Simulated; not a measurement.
# CeSi2CrC, PBE: a self-consistent calculation at fixed positions

Program: an electronic-structure code (development build), plane waves with its own PAW datasets. The cell is a crystal's, with a point defect. It was generated, and needn't be a real material.

## Input

Lengths are in Å, energies in eV and positions fractional. Keys for the starting density, mixing and convergence are left out.

```yaml
crystal:
  lattice:
    - [4.063396, -0.004441, -0.003909]
    - [-0.004441, 4.081957, 0.001806]
    - [-0.005149, 0.002379, 5.350052]
  atoms:
    - { symbol: Ce, position: [0.003761, 0.994653, 0.004451] }
    - { symbol: Si, position: [0.501268, 0.506381, 0.213543] }
    - { symbol: Si, position: [0.504569, 0.498418, 0.773206] }
    - { symbol: Cr, position: [0.506741, 0.005934, 0.506525] }
    - { symbol: C, position: [0.001066, 0.000863, 0.506659] }
kpoints:
  mp_grid: { grid: [5, 5, 4], shift: [0.0, 0.0, 0.5] }
magnetization:
  spin_polarized: false
scf:
  occupations: { method: fermi_dirac }
  lower_state_search: "off"
hamiltonian:
  pseudopotentials: { kind: paw }
  xc: pbe
basis:
  ecutwfc: 420
```

## Result

- Free energy: -11475.8191 eV per cell, -2295.1638 eV per atom (its zero depends on the PAW datasets)
- Energy extrapolated to zero smearing: -11475.7057 eV per cell
- Valence electrons: 38
- k-points at the start of the run: 50
- Spin: not polarised

Electrons near each atom are the smooth valence density's integral over a sphere (radii in Å: Ce 1.40, Si 1.40, Cr 1.40, C 1.06). The spheres may overlap, only waves up to 11 Å⁻¹ are summed, and the values aren't ionic charges.

| Atom | Electrons |
|---|---|
| Ce 1 | 9.34 |
| Si 2 | 3.34 |
| Si 3 | 3.37 |
| Cr 4 | 13.75 |
| C 5 | 3.51 |

Long-wave Fourier components of the smooth valence density, as its integral over the cell times exp(-iG·r), in electrons:

| h k l | d, Å | Re | Im |
|---|---|---|---|
| 0 0 1 | 5.350 | -5.94 | 0.44 |
| 0 1 0 | 4.082 | 17.0 | -0.14 |
| 1 0 0 | 4.063 | -5.23 | 0.36 |
| 0 1 1 | 3.247 | -7.64 | 0.93 |
| 0 1 -1 | 3.244 | -7.81 | 0.22 |
| 1 0 -1 | 3.239 | 12.0 | -0.04 |
| 1 0 1 | 3.233 | 11.8 | -0.99 |
| 1 -1 0 | 2.883 | -0.85 | -0.20 |
| 1 1 0 | 2.877 | -0.84 | 0.68 |
| 0 0 2 | 2.675 | 12.9 | -1.20 |
| 1 -1 -1 | 2.540 | 9.84 | 0.11 |
| 1 -1 1 | 2.536 | 9.89 | -0.56 |
| 1 1 -1 | 2.534 | 9.87 | -0.29 |
| 1 1 1 | 2.533 | 9.77 | -0.95 |

This state isn't known to be the ground state.
